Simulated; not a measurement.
# Ca2Se2Tl8, r2SCAN: a self-consistent calculation at fixed positions

Program: an electronic-structure code (development build), plane waves with its own PAW datasets. The cell is a stack of two films. It was generated, and needn't be a real material.

## Input

Lengths are in Å, energies in eV and positions fractional. Keys for the starting density, mixing and convergence are left out.

```yaml
crystal:
  lattice:
    - [3.83713, 0.02078, -0.054087]
    - [1.900569, -3.408134, -0.137888]
    - [-0.374486, 0.886193, 26.498008]
  atoms:
    - { symbol: Ca, position: [0.412913, 0.148659, 0.130903] }
    - { symbol: Ca, position: [0.724863, 0.509714, 0.259278] }
    - { symbol: Se, position: [0.794015, 0.415545, 0.047095] }
    - { symbol: Se, position: [0.956239, 0.73234, 0.181318] }
    - { symbol: Tl, position: [0.0025, 0.675858, 0.358355] }
    - { symbol: Tl, position: [0.04449, 0.632614, 0.529364] }
    - { symbol: Tl, position: [0.103063, 0.587881, 0.698999] }
    - { symbol: Tl, position: [0.055556, 0.650268, 0.867673] }
    - { symbol: Tl, position: [0.250577, 0.033336, 0.451178] }
    - { symbol: Tl, position: [0.255146, 0.050547, 0.597722] }
    - { symbol: Tl, position: [0.349545, 0.064031, 0.790203] }
    - { symbol: Tl, position: [0.250601, 0.043094, 0.966169] }
kpoints:
  mp_grid: { grid: [5, 5, 1], shift: [0.5, 0.5, 0.0] }
magnetization:
  spin_polarized: false
scf:
  occupations: { method: fermi_dirac }
  lower_state_search: "off"
hamiltonian:
  pseudopotentials: { kind: paw }
  xc: r2scan
basis:
  ecutwfc: 500
```

## Result

- Free energy: -106271.3099 eV per cell, -8855.9425 eV per atom (its zero depends on the PAW datasets)
- Energy extrapolated to zero smearing: -106271.2379 eV per cell
- Valence electrons: 156
- k-points at the start of the run: 13
- Spin: not polarised

Electrons near each atom are the smooth valence density's integral over a sphere (radii in Å: Ca 1.40, Se 1.40, Tl 1.40). The spheres may overlap, only waves up to 11 Å⁻¹ are summed, and the values aren't ionic charges.

| Atom | Electrons |
|---|---|
| Ca 1 | 8.74 |
| Ca 2 | 8.45 |
| Se 3 | 15.01 |
| Se 4 | 15.41 |
| Tl 5 | 11.27 |
| Tl 6 | 11.45 |
| Tl 7 | 11.23 |
| Tl 8 | 11.30 |
| Tl 9 | 11.31 |
| Tl 10 | 11.37 |
| Tl 11 | 11.32 |
| Tl 12 | 11.23 |

Long-wave Fourier components of the smooth valence density, as its integral over the cell times exp(-iG·r), in electrons:

| h k l | d, Å | Re | Im |
|---|---|---|---|
| 0 0 1 | 26.447 | 4.91 | -3.41 |
| 0 0 2 | 13.224 | 5.43 | -9.74 |
| 0 0 3 | 8.816 | -12.4 | -2.89 |
| 0 0 4 | 6.612 | 1.72 | -0.96 |
| 0 0 5 | 5.289 | 11.7 | 4.43 |
| 0 0 6 | 4.408 | 10.7 | -12.2 |
| 0 0 7 | 3.778 | 4.51 | -8.92 |
| 0 1 -1 | 3.413 | -11.1 | -20.8 |
| 0 1 0 | 3.413 | -4.13 | 15.3 |
| 1 0 0 | 3.361 | 32.2 | -21.8 |
| 0 1 -2 | 3.358 | 15.9 | -18.0 |
| 0 1 1 | 3.357 | 0.59 | -0.31 |
| 1 0 1 | 3.337 | 20.4 | 11.5 |
| 1 0 -1 | 3.331 | -32.1 | 20.4 |

This state isn't known to be the ground state.
